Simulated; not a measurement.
# ZrCs2Cl6, PBE: a self-consistent calculation at fixed positions

Program: an electronic-structure code (development build), plane waves with its own PAW datasets. The cell is strained, with displaced atoms. It was generated, and needn't be a real material.

## Input

Lengths are in Å, energies in eV and positions fractional. Keys for the starting density, mixing and convergence are left out.

```yaml
crystal:
  lattice:
    - [-0.044202, 5.31674, 5.4033]
    - [5.231407, 0.140768, 5.21833]
    - [5.49684, 5.397203, -0.124665]
  atoms:
    - { symbol: Zr, position: [0.004552, 0.001946, 0.992037] }
    - { symbol: Cs, position: [0.256494, 0.257854, 0.233497] }
    - { symbol: Cs, position: [0.769029, 0.733438, 0.753582] }
    - { symbol: Cl, position: [0.770614, 0.243191, 0.229726] }
    - { symbol: Cl, position: [0.244665, 0.76983, 0.229479] }
    - { symbol: Cl, position: [0.246215, 0.758971, 0.761134] }
    - { symbol: Cl, position: [0.754099, 0.236362, 0.778527] }
    - { symbol: Cl, position: [0.240913, 0.228197, 0.766091] }
    - { symbol: Cl, position: [0.769434, 0.771524, 0.224378] }
kpoints:
  mp_grid: { grid: [3, 3, 3], shift: [0.5, 0.0, 0.0] }
magnetization:
  spin_polarized: false
scf:
  occupations: { method: fermi_dirac }
  lower_state_search: "off"
hamiltonian:
  pseudopotentials: { kind: paw }
  xc: pbe
basis:
  ecutwfc: 420
```

## Result

- Free energy: -22020.4293 eV per cell, -2446.7144 eV per atom (its zero depends on the PAW datasets)
- Energy extrapolated to zero smearing: -22020.4293 eV per cell
- Valence electrons: 72
- k-points at the start of the run: 14
- Spin: not polarised

Electrons near each atom are the smooth valence density's integral over a sphere (radii in Å: Zr 1.40, Cs 1.40, Cl 1.28). The spheres may overlap, only waves up to 11 Å⁻¹ are summed, and the values aren't ionic charges.

| Atom | Electrons |
|---|---|
| Zr 1 | 9.87 |
| Cs 2 | 6.68 |
| Cs 3 | 6.68 |
| Cl 4 | 6.21 |
| Cl 5 | 6.22 |
| Cl 6 | 6.21 |
| Cl 7 | 6.24 |
| Cl 8 | 6.23 |
| Cl 9 | 6.23 |

Long-wave Fourier components of the smooth valence density, as the integral over the cell of the density times exp(-iG·r), in electrons:

| h k l | d, Å | Re | Im |
|---|---|---|---|
| 0 0 1 | 6.353 | 15.2 | 0.51 |
| 1 0 0 | 6.226 | 12.5 | -0.40 |
| 1 1 1 | 6.163 | 12.2 | -0.01 |
| 0 1 0 | 5.948 | 11.9 | -0.16 |
| 0 1 1 | 5.376 | 8.43 | -0.90 |
| 1 1 0 | 5.366 | 8.62 | -0.24 |
| 1 0 1 | 5.283 | 8.59 | 0.61 |
| 1 0 -1 | 3.913 | 7.26 | -0.07 |
| 1 1 2 | 3.850 | 7.23 | 1.57 |
| 2 1 1 | 3.790 | 6.87 | -1.06 |
| 0 1 -1 | 3.740 | 7.19 | -0.68 |
| 1 2 1 | 3.693 | 6.80 | -0.09 |
| 1 -1 0 | 3.691 | 6.56 | -1.11 |
| 0 1 2 | 3.324 | 6.66 | 0.37 |

This state isn't known to be the ground state.
